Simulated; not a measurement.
# Si11C12, r2SCAN: a self-consistent calculation at fixed positions

Program: an electronic-structure code (development build), plane waves with its own PAW datasets. The cell is a crystal's, with a point defect. It was generated, and needn't be a real material.

## Input

Lengths are in Å, energies in eV and positions fractional. Keys for the starting density, mixing and convergence are left out.

```yaml
crystal:
  lattice:
    - [0.0, 4.38395578, 4.38395578]
    - [4.38395578, 0.0, 4.38395578]
    - [6.57593366, 6.57593366, 0.0]
  atoms:
    - { symbol: Si, position: [0.0, 0.0, 0.333333333] }
    - { symbol: Si, position: [0.0, 0.0, 0.666666667] }
    - { symbol: Si, position: [0.0, 0.5, 0.0] }
    - { symbol: Si, position: [0.0, 0.5, 0.333333333] }
    - { symbol: Si, position: [0.0, 0.5, 0.666666667] }
    - { symbol: Si, position: [0.5, 0.0, 0.0] }
    - { symbol: Si, position: [0.5, 0.0, 0.333333333] }
    - { symbol: Si, position: [0.5, 0.0, 0.666666667] }
    - { symbol: Si, position: [0.5, 0.5, 0.0] }
    - { symbol: Si, position: [0.5, 0.5, 0.333333333] }
    - { symbol: Si, position: [0.5, 0.5, 0.666666667] }
    - { symbol: C, position: [0.125418839, 0.125418839, 0.083612559], spin: 0.5 }
    - { symbol: C, position: [0.125, 0.125, 0.416666667] }
    - { symbol: C, position: [0.125418839, 0.125418839, 0.749162322], spin: 0.5 }
    - { symbol: C, position: [0.125418839, 0.623743483, 0.083612559], spin: 0.5 }
    - { symbol: C, position: [0.125, 0.625, 0.416666667] }
    - { symbol: C, position: [0.125, 0.625, 0.75] }
    - { symbol: C, position: [0.623743483, 0.125418839, 0.083612559], spin: 0.5 }
    - { symbol: C, position: [0.625, 0.125, 0.416666667] }
    - { symbol: C, position: [0.625, 0.125, 0.75] }
    - { symbol: C, position: [0.625, 0.625, 0.083333333] }
    - { symbol: C, position: [0.625, 0.625, 0.416666667] }
    - { symbol: C, position: [0.625, 0.625, 0.75] }
kpoints:
  mp_grid: { grid: [4, 4, 3], shift: [0.5, 0.5, 0.5] }
magnetization:
  spin_polarized: true
scf:
  occupations: { method: gaussian, width: 0.0397 }
hamiltonian:
  pseudopotentials: { kind: paw }
  xc: r2scan
basis:
  ecutwfc: 500
```

## Result

- Free energy: -10048.6921 eV per cell, -436.8997 eV per atom (its zero depends on the PAW datasets)
- Energy extrapolated to zero smearing: -10048.6910 eV per cell
- Valence electrons: 92
- k-points at the start of the run: 16
- Spin: collinear
- Total spin moment of the cell: about 0.5 μB

Electrons near each atom are the smooth valence density's integral over a sphere (radii in Å: Si 1.40, C 1.06). The spheres may overlap, only waves up to 11 Å⁻¹ are summed, and the values aren't ionic charges. The spin moments are the program's own, from other spheres that don't overlap.

| Atom | Electrons | Spin moment, μB |
|---|---|---|
| Si 1 | 4.43 | 0.01 |
| Si 2 | 4.45 | 0.00 |
| Si 3 | 4.43 | 0.00 |
| Si 4 | 4.44 | 0.00 |
| Si 5 | 4.45 | 0.00 |
| Si 6 | 4.43 | 0.00 |
| Si 7 | 4.44 | 0.00 |
| Si 8 | 4.45 | 0.00 |
| Si 9 | 4.43 | 0.00 |
| Si 10 | 4.45 | 0.00 |
| Si 11 | 4.45 | 0.00 |
| C 12 | 3.89 | -0.18 |
| C 13 | 4.23 | 0.01 |
| C 14 | 3.92 | 0.37 |
| C 15 | 3.89 | 0.03 |
| C 16 | 4.24 | 0.02 |
| C 17 | 4.25 | 0.00 |
| C 18 | 3.89 | 0.03 |
| C 19 | 4.24 | 0.02 |
| C 20 | 4.25 | 0.00 |
| C 21 | 4.24 | 0.00 |
| C 22 | 4.25 | 0.00 |
| C 23 | 4.25 | 0.00 |

Long-wave Fourier components of the smooth valence density, as its integral over the cell times exp(-iG·r), in electrons:

| h k l | d, Å | Re | Im |
|---|---|---|---|
| 0 0 1 | 7.593 | -3.25 | 0.06 |
| 1 1 1 | 5.369 | -2.67 | -0.01 |
| 0 1 0 | 5.062 | -2.58 | 0.06 |
| 1 0 0 | 5.062 | -2.58 | 0.06 |
| 0 1 1 | 5.062 | -2.53 | 0.02 |
| 1 0 1 | 5.062 | -2.53 | 0.02 |
| 1 1 0 | 4.384 | -2.16 | 0.00 |
| 1 1 2 | 4.384 | -2.19 | -0.03 |
| 0 0 2 | 3.797 | -1.87 | 0.14 |
| 0 1 -1 | 3.683 | -1.68 | 0.02 |
| 1 0 -1 | 3.683 | -1.68 | 0.02 |
| 0 1 2 | 3.683 | -1.65 | 0.05 |
| 1 0 2 | 3.683 | -1.65 | 0.05 |
| 1 -1 0 | 3.100 | -1.18 | 0.00 |

This state isn't known to be the ground state.
